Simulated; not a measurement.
# Ba2S4As, PBE: a self-consistent calculation at fixed positions

Program: an electronic-structure code (development build), plane waves with its own PAW datasets. The cell is a crystal's, with a point defect. It was generated, and needn't be a real material.

## Input

Lengths are in Å, energies in eV and positions fractional. Keys for the starting density, mixing and convergence are left out.

```yaml
crystal:
  lattice:
    - [-0.009468, 5.040848, 0.048599]
    - [4.965256, -2.529719, -0.007806]
    - [-0.43433, 2.439978, -8.283193]
  atoms:
    - { symbol: Ba, position: [0.163646, 0.721372, 0.77011] }
    - { symbol: Ba, position: [0.881701, 0.241221, 0.239671] }
    - { symbol: S, position: [0.528682, 0.30328, 0.994666] }
    - { symbol: S, position: [0.175612, 0.205939, 0.520834] }
    - { symbol: S, position: [0.505191, 0.707803, 0.015091] }
    - { symbol: S, position: [0.770706, 0.79235, 0.473624] }
    - { symbol: As, position: [0.413732, 0.337383, 0.758023] }
kpoints:
  mp_grid: { grid: [4, 4, 2], shift: [0.5, 0.5, 0.0] }
magnetization:
  spin_polarized: false
scf:
  occupations: { method: fermi_dirac, width: 0.0688 }
  lower_state_search: "off"
hamiltonian:
  pseudopotentials: { kind: paw }
  xc: pbe
total_charge: 2
basis:
  ecutwfc: 420
```

## Result

- Free energy: -20381.3534 eV per cell, -2911.6219 eV per atom (its zero depends on the PAW datasets)
- Energy extrapolated to zero smearing: -20381.3201 eV per cell
- Valence electrons: 57
- k-points at the start of the run: 16
- Spin: not polarised

Electrons near each atom are the smooth valence density's integral over a sphere (radii in Å: Ba 1.40, S 1.32, As 1.40). The spheres may overlap, only waves up to 11 Å⁻¹ are summed, and the values aren't ionic charges.

| Atom | Electrons |
|---|---|
| Ba 1 | 7.33 |
| Ba 2 | 7.24 |
| S 3 | 5.20 |
| S 4 | 5.07 |
| S 5 | 5.10 |
| S 6 | 4.99 |
| As 7 | 13.83 |

Long-wave Fourier components of the smooth valence density, as its integral over the cell times exp(-iG·r), in electrons:

| h k l | d, Å | Re | Im |
|---|---|---|---|
| 0 0 1 | 8.305 | 2.30 | 13.5 |
| 0 1 0 | 4.953 | -7.63 | -10.6 |
| 1 0 0 | 4.375 | -8.74 | -5.96 |
| 0 1 -1 | 4.361 | -5.77 | 7.49 |
| 1 -1 1 | 4.353 | 5.96 | 7.14 |
| 1 -1 0 | 4.336 | 11.5 | -1.92 |
| 1 0 1 | 4.283 | 5.78 | -11.3 |
| 0 1 1 | 4.154 | -3.75 | -7.58 |
| 0 0 2 | 4.152 | -7.32 | 1.67 |
| 1 0 -1 | 3.558 | -21.5 | 9.81 |
| 1 -1 2 | 3.506 | 6.63 | 4.39 |
| 1 -1 -1 | 3.479 | -15.1 | -9.47 |
| 1 0 2 | 3.414 | -0.27 | 6.49 |
| 0 1 -2 | 3.272 | 7.29 | 9.61 |

This state isn't known to be the ground state.
